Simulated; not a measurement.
# O8Pr2Se2Bi4, PBE +U: a self-consistent calculation at fixed positions

Program: an electronic-structure code (development build), plane waves with its own PAW datasets. The cell is a known structure type with other elements put in, then strained and with its atoms displaced. It was generated, and needn't be a real material.

## Input

Lengths are in Å, energies in eV and positions fractional. Keys for the starting density, mixing and convergence are left out.

```yaml
crystal:
  lattice:
    - [7.885261, -0.006708, -0.000709]
    - [-0.003354, 3.944585, -0.016393]
    - [3.941816, -0.041015, 9.033184]
  atoms:
    - { symbol: O, position: [0.337789, 0.013705, 0.830143] }
    - { symbol: O, position: [0.830843, 0.947371, 0.849862] }
    - { symbol: O, position: [0.0633, 0.481782, 0.838831] }
    - { symbol: O, position: [0.589956, 0.489457, 0.841391] }
    - { symbol: O, position: [0.176059, 0.990673, 0.169981] }
    - { symbol: O, position: [0.650791, 0.989166, 0.170401] }
    - { symbol: O, position: [0.405389, 0.538524, 0.174004] }
    - { symbol: O, position: [0.921156, 0.508525, 0.15558] }
    - { symbol: Pr, position: [0.002693, 0.993294, 0.001688], spin: 2.0 }
    - { symbol: Pr, position: [0.513112, 0.9925, 0.990498], spin: 2.0 }
    - { symbol: Se, position: [0.265404, 0.030998, 0.503017] }
    - { symbol: Se, position: [0.750927, 0.01739, 0.497308] }
    - { symbol: Bi, position: [0.394141, 0.479356, 0.697222] }
    - { symbol: Bi, position: [0.89302, 0.50509, 0.713715] }
    - { symbol: Bi, position: [0.10855, 0.501575, 0.283453] }
    - { symbol: Bi, position: [0.600843, 0.514221, 0.291182] }
kpoints:
  mp_grid: { grid: [3, 5, 2], shift: [0.0, 0.0, 0.0] }
magnetization:
  spin_polarized: true
scf:
  occupations: { method: fermi_dirac, width: 0.1055 }
hamiltonian:
  pseudopotentials: { kind: paw }
  xc: pbe
  hubbard:
    sites: [{ species: Pr, l: f, u_eff: 5.96 }]
    projectors: all-electron-ortho-atomic
basis:
  ecutwfc: 420
```

## Result

- Free energy: -78937.2580 eV per cell, -4933.5786 eV per atom (its zero depends on the PAW datasets)
- Energy extrapolated to zero smearing: -78937.1123 eV per cell
- Valence electrons: 166
- k-points at the start of the run: 16
- Spin: collinear
- Total spin moment of the cell: about 3.5 μB

Electrons near each atom are the smooth valence density's integral over a sphere (radii in Å: O 0.95, Pr 1.40, Se 1.40, Bi 1.40). The spheres may overlap, only waves up to 11 Å⁻¹ are summed, and the values aren't ionic charges. The spin moments are the program's own, from other spheres that don't overlap.

| Atom | Electrons | Spin moment, μB |
|---|---|---|
| O 1 | 5.64 | -0.02 |
| O 2 | 5.71 | -0.02 |
| O 3 | 5.67 | -0.02 |
| O 4 | 5.67 | -0.02 |
| O 5 | 5.67 | -0.02 |
| O 6 | 5.66 | -0.02 |
| O 7 | 5.67 | -0.02 |
| O 8 | 5.66 | -0.02 |
| Pr 9 | 10.40 | 1.88 |
| Pr 10 | 10.43 | 1.86 |
| Se 11 | 14.84 | -0.11 |
| Se 12 | 14.80 | -0.16 |
| Bi 13 | 12.60 | 0.00 |
| Bi 14 | 12.77 | -0.01 |
| Bi 15 | 12.75 | -0.01 |
| Bi 16 | 12.68 | 0.00 |

Long-wave Fourier components of the smooth valence density, as its integral over the cell times exp(-iG·r), in electrons:

| h k l | d, Å | Re | Im |
|---|---|---|---|
| 0 0 1 | 9.033 | 2.87 | -0.31 |
| 1 0 0 | 7.227 | -2.01 | 0.38 |
| 1 0 1 | 7.226 | 1.75 | 2.55 |
| 1 0 -1 | 4.787 | 4.96 | 1.33 |
| 1 0 2 | 4.786 | -5.04 | 2.00 |
| 0 0 2 | 4.517 | -13.8 | 0.13 |
| 0 1 0 | 3.945 | 0.99 | -0.69 |
| 2 0 1 | 3.943 | 0.99 | -3.72 |
| 0 1 -1 | 3.626 | -3.97 | 5.59 |
| 2 0 0 | 3.614 | -0.01 | 1.93 |
| 2 0 2 | 3.613 | 0.06 | 3.12 |
| 0 1 1 | 3.604 | 2.74 | 5.80 |
| 1 -1 1 | 3.469 | 3.55 | 1.39 |
| 1 1 0 | 3.465 | -6.17 | 0.62 |

This state isn't known to be the ground state. An open f shell has many self-consistent states, and a run often ends in a higher one.
